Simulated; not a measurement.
# O6Ti3, PBE: a self-consistent calculation at fixed positions

Program: an electronic-structure code (development build), plane waves with its own PAW datasets. The cell matches entry 1537224 of the Crystallography Open Database, at 1.018 times its volume per atom.

## Input

Lengths are in Å, energies in eV and positions fractional. Keys for the starting density, mixing and convergence are left out.

```yaml
crystal:
  lattice:
    - [2.661419, 4.609713, 0.0]
    - [-2.661419, 4.609713, 0.0]
    - [0.0, 0.0, 6.169905]
  atoms:
    - { symbol: O, position: [0.408, 0.895, 0.215] }
    - { symbol: O, position: [0.697, 0.408, 0.54833] }
    - { symbol: O, position: [0.895, 0.697, 0.88167] }
    - { symbol: O, position: [0.303, 0.105, 0.785] }
    - { symbol: O, position: [0.105, 0.592, 0.45167] }
    - { symbol: O, position: [0.592, 0.303, 0.11833] }
    - { symbol: Ti, position: [0.453, 0.547, 0.3333] }
    - { symbol: Ti, position: [0.0, 0.453, 0.66663] }
    - { symbol: Ti, position: [0.547, 0.0, 0.99997] }
kpoints:
  mp_grid: { grid: [4, 4, 3], shift: [0.0, 0.0, 0.5] }
magnetization:
  spin_polarized: false
scf:
  occupations: { method: fermi_dirac }
hamiltonian:
  pseudopotentials: { kind: paw }
  xc: pbe
basis:
  ecutwfc: 420
```

## Result

- Free energy: -10915.2888 eV per cell, -1212.8099 eV per atom (its zero depends on the PAW datasets)
- Energy extrapolated to zero smearing: -10915.2888 eV per cell
- Valence electrons: 72
- k-points at the start of the run: 10
- Spin: not polarised

Electrons near each atom are the smooth valence density's integral over a sphere (radii in Å: O 0.95, Ti 1.40). The spheres may overlap, only waves up to 11 Å⁻¹ are summed, and the values aren't ionic charges.

| Atom | Electrons |
|---|---|
| O 1 | 5.76 |
| O 2 | 5.76 |
| O 3 | 5.76 |
| O 4 | 5.76 |
| O 5 | 5.76 |
| O 6 | 5.76 |
| Ti 7 | 12.53 |
| Ti 8 | 12.53 |
| Ti 9 | 12.52 |

Long-wave Fourier components of the smooth valence density, as its integral over the cell times exp(-iG·r), in electrons:

| h k l | d, Å | Re | Im |
|---|---|---|---|
| 1 1 0 | 4.610 | -12.4 | 0.00 |
| 0 1 0 | 4.610 | -12.4 | 0.00 |
| 1 0 0 | 4.610 | -12.4 | 0.00 |
| 0 1 1 | 3.693 | 28.7 | 0.00 |
| 0 1 -1 | 3.693 | 18.1 | 0.00 |
| 1 0 1 | 3.693 | -14.3 | 24.9 |
| 1 0 -1 | 3.693 | -9.07 | -15.7 |
| 1 1 1 | 3.693 | -9.07 | -15.7 |
| 1 1 -1 | 3.693 | -14.3 | 24.9 |
| 1 2 0 | 2.661 | -14.6 | -7.79 |
| 2 1 0 | 2.661 | -14.6 | 7.79 |
| 1 -1 0 | 2.661 | -14.6 | -7.79 |
| 0 1 2 | 2.564 | -10.3 | 0.00 |
| 0 1 -2 | 2.564 | 11.9 | -0.01 |

This state isn't known to be the ground state.
